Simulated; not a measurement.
# Au4Re4Se4, revPBE: a self-consistent calculation at fixed positions

Program: an electronic-structure code (development build), plane waves with its own PAW datasets. The cell is a known structure type with other elements put in, at an estimated volume. It was generated, and needn't be a real material.

## Input

Lengths are in Å, energies in eV and positions fractional. Keys for the starting density, mixing and convergence are left out.

```yaml
crystal:
  lattice:
    - [5.996795, 0.0, 0.0]
    - [0.0, 5.996795, 0.0]
    - [0.0, 0.0, 5.996795]
  atoms:
    - { symbol: Au, position: [0.99618, 0.99618, 0.99618] }
    - { symbol: Au, position: [0.50382, 0.00382, 0.49618] }
    - { symbol: Au, position: [0.49618, 0.50382, 0.00382] }
    - { symbol: Au, position: [0.00382, 0.49618, 0.50382] }
    - { symbol: Re, position: [0.62342, 0.62342, 0.62342] }
    - { symbol: Re, position: [0.87658, 0.37658, 0.12342] }
    - { symbol: Re, position: [0.12342, 0.87658, 0.37658] }
    - { symbol: Re, position: [0.37658, 0.12342, 0.87658] }
    - { symbol: Se, position: [0.38203, 0.38203, 0.38203] }
    - { symbol: Se, position: [0.11797, 0.61797, 0.88203] }
    - { symbol: Se, position: [0.88203, 0.11797, 0.61797] }
    - { symbol: Se, position: [0.61797, 0.88203, 0.11797] }
kpoints:
  mp_grid: { grid: [3, 3, 3], shift: [0.0, 0.0, 0.0] }
magnetization:
  spin_polarized: false
scf:
  occupations: { method: fermi_dirac }
  lower_state_search: "off"
hamiltonian:
  pseudopotentials: { kind: paw }
  xc: revpbe
basis:
  ecutwfc: 420
```

## Result

- Free energy: -118022.2757 eV per cell, -9835.1896 eV per atom (its zero depends on the PAW datasets)
- Energy extrapolated to zero smearing: -118021.9839 eV per cell
- Valence electrons: 200
- k-points at the start of the run: 4
- Spin: not polarised

Electrons near each atom are the smooth valence density's integral over a sphere (radii in Å: Au 1.40, Re 1.40, Se 1.40). The spheres may overlap, only waves up to 11 Å⁻¹ are summed, and the values aren't ionic charges.

| Atom | Electrons |
|---|---|
| Au 1 | 18.44 |
| Au 2 | 18.44 |
| Au 3 | 18.44 |
| Au 4 | 18.44 |
| Re 5 | 13.65 |
| Re 6 | 13.65 |
| Re 7 | 13.65 |
| Re 8 | 13.65 |
| Se 9 | 15.36 |
| Se 10 | 15.36 |
| Se 11 | 15.36 |
| Se 12 | 15.36 |

Long-wave Fourier components of the smooth valence density, as its integral over the cell times exp(-iG·r), in electrons:

| h k l | d, Å | Re | Im |
|---|---|---|---|
| 0 1 1 | 4.240 | 0.00 | 5.23 |
| 0 1 -1 | 4.240 | 0.00 | 5.23 |
| 1 0 1 | 4.240 | 0.00 | 5.23 |
| 1 0 -1 | 4.240 | 0.00 | -5.23 |
| 1 1 0 | 4.240 | 0.00 | 5.23 |
| 1 -1 0 | 4.240 | 0.00 | 5.23 |
| 1 1 1 | 3.462 | 19.4 | 1.61 |
| 1 1 -1 | 3.462 | 19.4 | -1.61 |
| 1 -1 1 | 3.462 | 19.4 | -1.61 |
| 1 -1 -1 | 3.462 | 19.4 | 1.61 |
| 0 0 2 | 2.998 | 51.3 | 0.00 |
| 0 2 0 | 2.998 | 51.3 | 0.00 |
| 2 0 0 | 2.998 | 51.3 | 0.00 |
| 0 1 2 | 2.682 | 0.00 | -6.98 |

This state isn't known to be the ground state.
